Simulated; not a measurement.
# Mg4Bi4Ca2, a composed functional: a self-consistent calculation at fixed positions

Program: an electronic-structure code (development build), plane waves with its own PAW datasets. The cell is a known structure type with other elements put in, at an estimated volume, with no exact symmetry. It was generated, and needn't be a real material.

## Input

Lengths are in Å, energies in eV and positions fractional. Keys for the starting density, mixing and convergence are left out.

```yaml
crystal:
  lattice:
    - [7.34308179, 4.28300127, 0.08583336]
    - [-2.44838935, 4.28420667, -0.03812027]
    - [0.10063075, -0.01337027, 8.06710597]
  atoms:
    - { symbol: Mg, position: [0.150435, 0.501641, 0.615755] }
    - { symbol: Mg, position: [0.684993, 0.991755, 0.624866] }
    - { symbol: Mg, position: [0.319778, 0.016592, 0.380823] }
    - { symbol: Mg, position: [0.85163, 0.510126, 0.355855] }
    - { symbol: Bi, position: [0.174776, 0.541166, 0.253605] }
    - { symbol: Bi, position: [0.667775, 0.9817, 0.236678] }
    - { symbol: Bi, position: [0.3139, 0.00896, 0.725868] }
    - { symbol: Bi, position: [0.824391, 0.517387, 0.76136] }
    - { symbol: Ca, position: [0.99533, 0.012042, 0.99261] }
    - { symbol: Ca, position: [0.498098, 0.483772, 0.006491] }
kpoints:
  mp_grid: { grid: [2, 4, 3], shift: [0.5, 0.5, 0.5] }
magnetization:
  spin_polarized: false
scf:
  occupations: { method: fermi_dirac }
  lower_state_search: "off"
hamiltonian:
  pseudopotentials: { kind: paw }
  xc: { exchange: r2scan, correlation: pbesol }
basis:
  ecutwfc: 500
```

## Result

- Free energy: -61073.5565 eV per cell, -6107.3557 eV per atom (its zero depends on the PAW datasets)
- Energy extrapolated to zero smearing: -61073.5565 eV per cell
- Valence electrons: 120
- k-points at the start of the run: 12
- Spin: not polarised

Electrons near each atom are the smooth valence density's integral over a sphere (radii in Å: Mg 1.40, Bi 1.40, Ca 1.40). The spheres may overlap, only waves up to 11 Å⁻¹ are summed, and the values aren't ionic charges.

| Atom | Electrons |
|---|---|
| Mg 1 | 8.78 |
| Mg 2 | 8.70 |
| Mg 3 | 8.80 |
| Mg 4 | 8.72 |
| Bi 5 | 13.05 |
| Bi 6 | 12.98 |
| Bi 7 | 13.01 |
| Bi 8 | 13.01 |
| Ca 9 | 8.25 |
| Ca 10 | 8.24 |

Long-wave Fourier components of the smooth valence density, as its integral over the cell times exp(-iG·r), in electrons:

| h k l | d, Å | Re | Im |
|---|---|---|---|
| 1 0 0 | 8.499 | 3.64 | -0.50 |
| 0 0 1 | 8.065 | -8.61 | -0.96 |
| 1 0 1 | 5.910 | -2.18 | 6.33 |
| 1 0 -1 | 5.792 | -0.50 | 3.62 |
| 0 1 0 | 4.934 | 0.33 | 3.81 |
| 1 1 0 | 4.284 | -23.0 | 1.77 |
| 1 -1 0 | 4.250 | -19.5 | -2.56 |
| 2 0 0 | 4.250 | -27.3 | -0.64 |
| 0 1 -1 | 4.238 | -4.69 | -2.60 |
| 0 1 1 | 4.180 | 1.10 | 0.41 |
| 0 0 2 | 4.033 | -27.7 | -3.03 |
| 1 -1 1 | 3.797 | 38.5 | 4.86 |
| 2 0 1 | 3.791 | 11.0 | -1.96 |
| 1 1 -1 | 3.788 | 7.92 | 1.04 |

This state isn't known to be the ground state.
